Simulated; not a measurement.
# O3PbTi, PBE: a self-consistent calculation at fixed positions

Program: an electronic-structure code (development build), plane waves with its own PAW datasets. The cell is strained, with displaced atoms. It was generated, and needn't be a real material.

## Input

Lengths are in Å, energies in eV and positions fractional. Keys for the starting density, mixing and convergence are left out.

```yaml
crystal:
  lattice:
    - [3.97917702, -0.02216817, 0.00327896]
    - [-0.02216817, 4.0585441, -0.07423939]
    - [0.0034729, -0.07863035, 4.21060572]
  atoms:
    - { symbol: O, position: [0.49268373, 0.99129803, 0.61604676] }
    - { symbol: O, position: [0.9914024, 0.54696579, 0.60369549] }
    - { symbol: O, position: [0.51033806, 0.47739664, 0.13572385] }
    - { symbol: Pb, position: [0.00513929, 0.00828624, 0.9760195] }
    - { symbol: Ti, position: [0.47389852, 0.48275749, 0.54576427] }
kpoints:
  mp_grid: { grid: [5, 5, 4], shift: [0.5, 0.5, 0.0] }
magnetization:
  spin_polarized: false
scf:
  occupations: { method: cold, width: 0.0307 }
  lower_state_search: "off"
hamiltonian:
  pseudopotentials: { kind: paw }
  xc: pbe
basis:
  ecutwfc: 420
```

## Result

- Free energy: -16112.1737 eV per cell, -3222.4347 eV per atom (its zero depends on the PAW datasets)
- Energy extrapolated to zero smearing: -16112.1737 eV per cell
- Valence electrons: 44
- k-points at the start of the run: 51
- Spin: not polarised

Electrons near each atom are the smooth valence density's integral over a sphere (radii in Å: O 0.95, Pb 1.40, Ti 1.40). The spheres may overlap, only waves up to 11 Å⁻¹ are summed, and the values aren't ionic charges.

| Atom | Electrons |
|---|---|
| O 1 | 5.66 |
| O 2 | 5.67 |
| O 3 | 5.69 |
| Pb 4 | 11.83 |
| Ti 5 | 11.88 |

Long-wave Fourier components of the smooth valence density, as the integral over the cell of the density times exp(-iG·r), in electrons:

| h k l | d, Å | Re | Im |
|---|---|---|---|
| 0 0 1 | 4.208 | -3.52 | 6.62 |
| 0 1 0 | 4.056 | -4.03 | -0.38 |
| 1 0 0 | 3.979 | -4.22 | -1.33 |
| 0 1 -1 | 2.976 | 12.4 | -4.12 |
| 1 0 1 | 2.893 | 11.2 | 3.18 |
| 1 0 -1 | 2.889 | 10.0 | -1.14 |
| 0 1 1 | 2.868 | 9.74 | 1.47 |
| 1 -1 0 | 2.856 | 9.73 | -1.81 |
| 1 1 0 | 2.825 | 9.33 | 2.20 |
| 1 -1 1 | 2.393 | 8.09 | -4.65 |
| 1 1 -1 | 2.373 | 8.68 | 2.84 |
| 1 -1 -1 | 2.334 | 7.68 | 5.12 |
| 1 1 1 | 2.319 | 7.51 | -7.14 |
| 0 0 2 | 2.104 | 9.47 | -10.9 |

This state isn't known to be the ground state.
